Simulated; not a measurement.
# Cr2, PBE with spin-orbit coupling: a self-consistent calculation at fixed positions

Program: an electronic-structure code (development build), plane waves with its own PAW datasets. The cell is a known structure type with other elements put in, at an estimated volume. It was generated, and needn't be a real material.

## Input

Lengths are in Å, energies in eV and positions fractional. Keys for the starting density, mixing and convergence are left out.

```yaml
crystal:
  lattice:
    - [2.55424169, 0.0, 0.0]
    - [-1.27712084, 2.21203819, 0.0]
    - [0.0, 0.0, 4.13787153]
  atoms:
    - { symbol: Cr, position: [0.333333333, 0.666666667, 0.25], spin: 2.13, spin_axis: [0.0, 0.0, 1.0] }
    - { symbol: Cr, position: [0.666666667, 0.333333333, 0.75], spin: 2.13, spin_axis: [0.39462, 0.0, 0.91884] }
kpoints:
  mp_grid: { grid: [8, 8, 4], shift: [0.0, 0.0, 0.5] }
magnetization:
  noncollinear: true
  spin_orbit: true
scf:
  occupations: { method: fermi_dirac }
hamiltonian:
  pseudopotentials: { kind: paw_fr }
  xc: pbe
basis:
  ecutwfc: 420
```

## Result

The moments were held by a constraint that the input above leaves out: spin_locking {"lock_directions": true}.

- Free energy: -6754.8507 eV per cell, -3377.4254 eV per atom (its zero depends on the PAW datasets)
- Energy extrapolated to zero smearing: -6754.7815 eV per cell
- Valence electrons: 28
- k-points at the start of the run: 144
- Spin: spinor wavefunctions, with every site's spin moment under 0.01 μB

Electrons near each atom are the smooth valence density's integral over a sphere (radii in Å: Cr 1.40). The spheres may overlap, only waves up to 11 Å⁻¹ are summed, and the values aren't ionic charges.

| Atom | Electrons |
|---|---|
| Cr 1 | 13.96 |
| Cr 2 | 13.96 |

Long-wave Fourier components of the smooth valence density, as its integral over the cell times exp(-iG·r), in electrons:

| h k l | d, Å | Re | Im |
|---|---|---|---|
| 1 -1 0 | 2.212 | -7.31 | 0.00 |
| 1 0 0 | 2.212 | -7.31 | 0.00 |
| 0 1 0 | 2.212 | -7.31 | 0.00 |
| 0 0 2 | 2.069 | -13.6 | 0.00 |
| 1 0 1 | 1.951 | -11.0 | 0.00 |
| 1 0 -1 | 1.951 | 11.0 | 0.00 |
| 1 -1 1 | 1.951 | 11.0 | 0.00 |
| 1 -1 -1 | 1.951 | -11.0 | 0.00 |
| 0 1 1 | 1.951 | 11.0 | 0.00 |
| 0 1 -1 | 1.951 | -11.0 | 0.00 |
| 1 0 2 | 1.511 | 4.53 | 0.00 |
| 1 0 -2 | 1.511 | 4.53 | 0.00 |
| 1 -1 2 | 1.511 | 4.53 | 0.00 |
| 1 -1 -2 | 1.511 | 4.53 | 0.00 |
